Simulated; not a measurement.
# Rb2Br6V2, PBE: a self-consistent calculation at fixed positions

Program: an electronic-structure code (development build), plane waves with its own PAW datasets. The cell is a known structure type with other elements put in, at an estimated volume. It was generated, and needn't be a real material.

## Input

Lengths are in Å, energies in eV and positions fractional. Keys for the starting density, mixing and convergence are left out.

```yaml
crystal:
  lattice:
    - [7.289876, 0.0, 0.0]
    - [-3.644938, 6.313223, 0.0]
    - [0.0, 0.0, 6.187762]
  atoms:
    - { symbol: Rb, position: [0.3333, 0.6667, 0.75] }
    - { symbol: Rb, position: [0.6666, 0.3333, 0.25] }
    - { symbol: Br, position: [0.164, 0.328, 0.25] }
    - { symbol: Br, position: [0.836, 0.164, 0.75] }
    - { symbol: Br, position: [0.672, 0.836, 0.25] }
    - { symbol: Br, position: [0.836, 0.672, 0.75] }
    - { symbol: Br, position: [0.164, 0.836, 0.25] }
    - { symbol: Br, position: [0.328, 0.164, 0.75] }
    - { symbol: V, position: [0.0, 0.0, 0.0] }
    - { symbol: V, position: [0.0, 0.0, 0.5] }
kpoints:
  mp_grid: { grid: [3, 3, 3], shift: [0.0, 0.0, 0.5] }
magnetization:
  spin_polarized: false
scf:
  occupations: { method: gaussian, width: 0.078 }
  lower_state_search: "off"
hamiltonian:
  pseudopotentials: { kind: paw }
  xc: pbe
basis:
  ecutwfc: 420
```

## Result

- Free energy: -29068.3619 eV per cell, -2906.8362 eV per atom (its zero depends on the PAW datasets)
- Energy extrapolated to zero smearing: -29068.2994 eV per cell
- Valence electrons: 86
- k-points at the start of the run: 8
- Spin: not polarised

Electrons near each atom are the smooth valence density's integral over a sphere (radii in Å: Rb 1.40, Br 1.40, V 1.40). The spheres may overlap, only waves up to 11 Å⁻¹ are summed, and the values aren't ionic charges.

| Atom | Electrons |
|---|---|
| Rb 1 | 7.44 |
| Rb 2 | 7.44 |
| Br 3 | 6.15 |
| Br 4 | 6.15 |
| Br 5 | 6.15 |
| Br 6 | 6.15 |
| Br 7 | 6.15 |
| Br 8 | 6.15 |
| V 9 | 12.07 |
| V 10 | 12.07 |

Long-wave Fourier components of the smooth valence density, as its integral over the cell times exp(-iG·r), in electrons:

| h k l | d, Å | Re | Im |
|---|---|---|---|
| 0 1 0 | 6.313 | 22.3 | 0.00 |
| 1 0 0 | 6.313 | 22.3 | 0.00 |
| 1 -1 0 | 6.313 | 22.3 | 0.00 |
| 0 1 1 | 4.419 | -2.55 | 0.00 |
| 0 1 -1 | 4.419 | 2.55 | 0.00 |
| 1 0 1 | 4.419 | 2.55 | 0.00 |
| 1 0 -1 | 4.419 | -2.55 | 0.00 |
| 1 -1 1 | 4.419 | -2.55 | 0.00 |
| 1 -1 -1 | 4.419 | 2.55 | 0.00 |
| 1 1 0 | 3.645 | 21.3 | 0.00 |
| 1 -2 0 | 3.645 | 21.3 | 0.00 |
| 2 -1 0 | 3.645 | 21.3 | 0.01 |
| 0 2 0 | 3.157 | 3.51 | 0.00 |
| 2 0 0 | 3.157 | 3.51 | 0.00 |

This state isn't known to be the ground state.
